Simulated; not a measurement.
# Tb2In2S4O2, PBE with on-site exact exchange: a self-consistent calculation at fixed positions

Program: an electronic-structure code (development build), plane waves with its own PAW datasets. The cell is a known structure type with other elements put in, at an estimated volume. It was generated, and needn't be a real material.

## Input

Lengths are in Å, energies in eV and positions fractional. Keys for the starting density, mixing and convergence are left out.

```yaml
crystal:
  lattice:
    - [3.94987763, 0.0, 0.0]
    - [0.0, 3.95641772, 0.0]
    - [0.0, 0.0, 12.56496391]
  atoms:
    - { symbol: Tb, position: [0.25, 0.25, 0.09592], spin: 6.0 }
    - { symbol: Tb, position: [0.75, 0.75, 0.90408], spin: -6.0 }
    - { symbol: In, position: [0.25, 0.25, 0.60866] }
    - { symbol: In, position: [0.75, 0.75, 0.39134] }
    - { symbol: S, position: [0.25, 0.25, 0.4122] }
    - { symbol: S, position: [0.75, 0.75, 0.5878] }
    - { symbol: S, position: [0.25, 0.25, 0.7943] }
    - { symbol: S, position: [0.75, 0.75, 0.2057] }
    - { symbol: O, position: [0.75, 0.25, 0.0] }
    - { symbol: O, position: [0.25, 0.75, 0.0] }
kpoints:
  mp_grid: { grid: [5, 5, 2], shift: [0.0, 0.5, 0.0] }
magnetization:
  spin_polarized: true
scf:
  occupations: { method: cold, width: 0.0153 }
hamiltonian:
  pseudopotentials: { kind: paw }
  xc: pbe
  hubbard:
    projectors: all-electron-ortho-atomic
    sites: [{ species: Tb, l: f, exx: { coeff: 0.34 } }]
basis:
  ecutwfc: 420
```

## Result

- Free energy: -35798.1793 eV per cell, -3579.8179 eV per atom (its zero depends on the PAW datasets)
- Energy extrapolated to zero smearing: -35798.1793 eV per cell
- Valence electrons: 100
- k-points at the start of the run: 18
- Spin: collinear
- Total spin moment of the cell: about 0.0 μB

Electrons near each atom are the smooth valence density's integral over a sphere (radii in Å: Tb 1.40, In 1.40, S 1.32, O 0.95). The spheres may overlap, only waves up to 11 Å⁻¹ are summed, and the values aren't ionic charges. The spin moments are the program's own, from other spheres that don't overlap.

| Atom | Electrons | Spin moment, μB |
|---|---|---|
| Tb 1 | 16.68 | 5.93 |
| Tb 2 | 16.68 | -5.93 |
| In 3 | 11.49 | 0.00 |
| In 4 | 11.49 | 0.00 |
| S 5 | 5.35 | 0.00 |
| S 6 | 5.35 | 0.00 |
| S 7 | 5.38 | 0.01 |
| S 8 | 5.38 | -0.01 |
| O 9 | 5.71 | 0.00 |
| O 10 | 5.71 | 0.00 |

Long-wave Fourier components of the smooth valence density, as its integral over the cell times exp(-iG·r), in electrons:

| h k l | d, Å | Re | Im |
|---|---|---|---|
| 0 0 1 | 12.565 | 16.0 | 0.00 |
| 0 0 2 | 6.282 | 23.6 | 0.00 |
| 0 0 3 | 4.188 | 7.35 | 0.00 |
| 0 1 1 | 3.774 | -0.62 | 0.00 |
| 0 1 -1 | 3.774 | 0.62 | 0.00 |
| 1 0 1 | 3.768 | -0.62 | 0.00 |
| 1 0 -1 | 3.768 | 0.62 | 0.00 |
| 0 1 2 | 3.348 | -30.3 | 0.00 |
| 0 1 -2 | 3.348 | 30.3 | 0.00 |
| 1 0 2 | 3.344 | -30.3 | 0.00 |
| 1 0 -2 | 3.344 | 30.3 | 0.00 |
| 0 0 4 | 3.141 | -23.2 | 0.00 |
| 0 1 3 | 2.876 | -17.1 | 0.00 |
| 0 1 -3 | 2.876 | 17.1 | 0.00 |

This state isn't known to be the ground state. An open f shell has many self-consistent states, and a run often ends in a higher one.
